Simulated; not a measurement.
# Cu4Er2, r2SCAN: a self-consistent calculation at fixed positions

Program: an electronic-structure code (development build), plane waves with its own PAW datasets. The cell is a known structure type with other elements put in, at an estimated volume. It was generated, and needn't be a real material.

## Input

Lengths are in Å, energies in eV and positions fractional. Keys for the starting density, mixing and convergence are left out.

```yaml
crystal:
  lattice:
    - [-2.1151841, 3.39284327, 3.57945315]
    - [4.23036821, 0.0, 0.0]
    - [2.1151841, 3.39284327, -3.57945315]
  atoms:
    - { symbol: Cu, position: [0.2165, 0.1659, 0.8847], spin: 1.0 }
    - { symbol: Cu, position: [0.6153, 0.1659, 0.2835], spin: -1.0 }
    - { symbol: Cu, position: [0.7835, 0.8341, 0.1153], spin: 1.0 }
    - { symbol: Cu, position: [0.3847, 0.8341, 0.7165], spin: -1.0 }
    - { symbol: Er, position: [0.7883, 0.5383, 0.7117], spin: 3.0 }
    - { symbol: Er, position: [0.2117, 0.4617, 0.2883], spin: -3.0 }
kpoints:
  mp_grid: { grid: [4, 5, 4], shift: [0.0, 0.0, 0.0] }
magnetization:
  spin_polarized: true
scf:
  occupations: { method: cold, width: 0.0106 }
hamiltonian:
  pseudopotentials: { kind: paw }
  xc: r2scan
basis:
  ecutwfc: 500
```

## Result

- Free energy: -50725.7329 eV per cell, -8454.2888 eV per atom (its zero depends on the PAW datasets)
- Energy extrapolated to zero smearing: -50725.7330 eV per cell
- Valence electrons: 120
- k-points at the start of the run: 42
- Spin: collinear
- Total spin moment of the cell: about 0.0 μB

Electrons near each atom are the smooth valence density's integral over a sphere (radii in Å: Cu 1.40, Er 1.40). The spheres may overlap, only waves up to 11 Å⁻¹ are summed, and the values aren't ionic charges. The spin moments are the program's own, from other spheres that don't overlap.

| Atom | Electrons | Spin moment, μB |
|---|---|---|
| Cu 1 | 18.75 | 0.00 |
| Cu 2 | 18.75 | 0.00 |
| Cu 3 | 18.75 | 0.00 |
| Cu 4 | 18.75 | 0.00 |
| Er 5 | 19.79 | 2.94 |
| Er 6 | 19.79 | -2.94 |

Long-wave Fourier components of the smooth valence density, as its integral over the cell times exp(-iG·r), in electrons:

| h k l | d, Å | Re | Im |
|---|---|---|---|
| 0 0 1 | 4.925 | 9.76 | 0.00 |
| 1 0 0 | 4.925 | -9.76 | 0.00 |
| 0 1 0 | 3.642 | 0.56 | 0.00 |
| 1 -1 -1 | 3.642 | 0.55 | 0.00 |
| 1 0 -1 | 3.579 | -2.54 | 0.00 |
| 1 0 1 | 3.393 | 18.6 | 0.00 |
| 0 1 -1 | 2.535 | 26.2 | 0.00 |
| 1 1 0 | 2.535 | -26.2 | 0.00 |
| 1 -1 -2 | 2.535 | 26.2 | 0.00 |
| 2 -1 -1 | 2.535 | -26.2 | 0.00 |
| 1 -1 1 | 2.482 | 45.7 | 0.00 |
| 1 1 1 | 2.482 | 45.7 | 0.00 |
| 0 1 2 | 2.482 | 45.7 | 0.00 |
| 2 -1 0 | 2.482 | 45.7 | 0.00 |

This state isn't known to be the ground state. An open f shell has many self-consistent states, and a run often ends in a higher one.
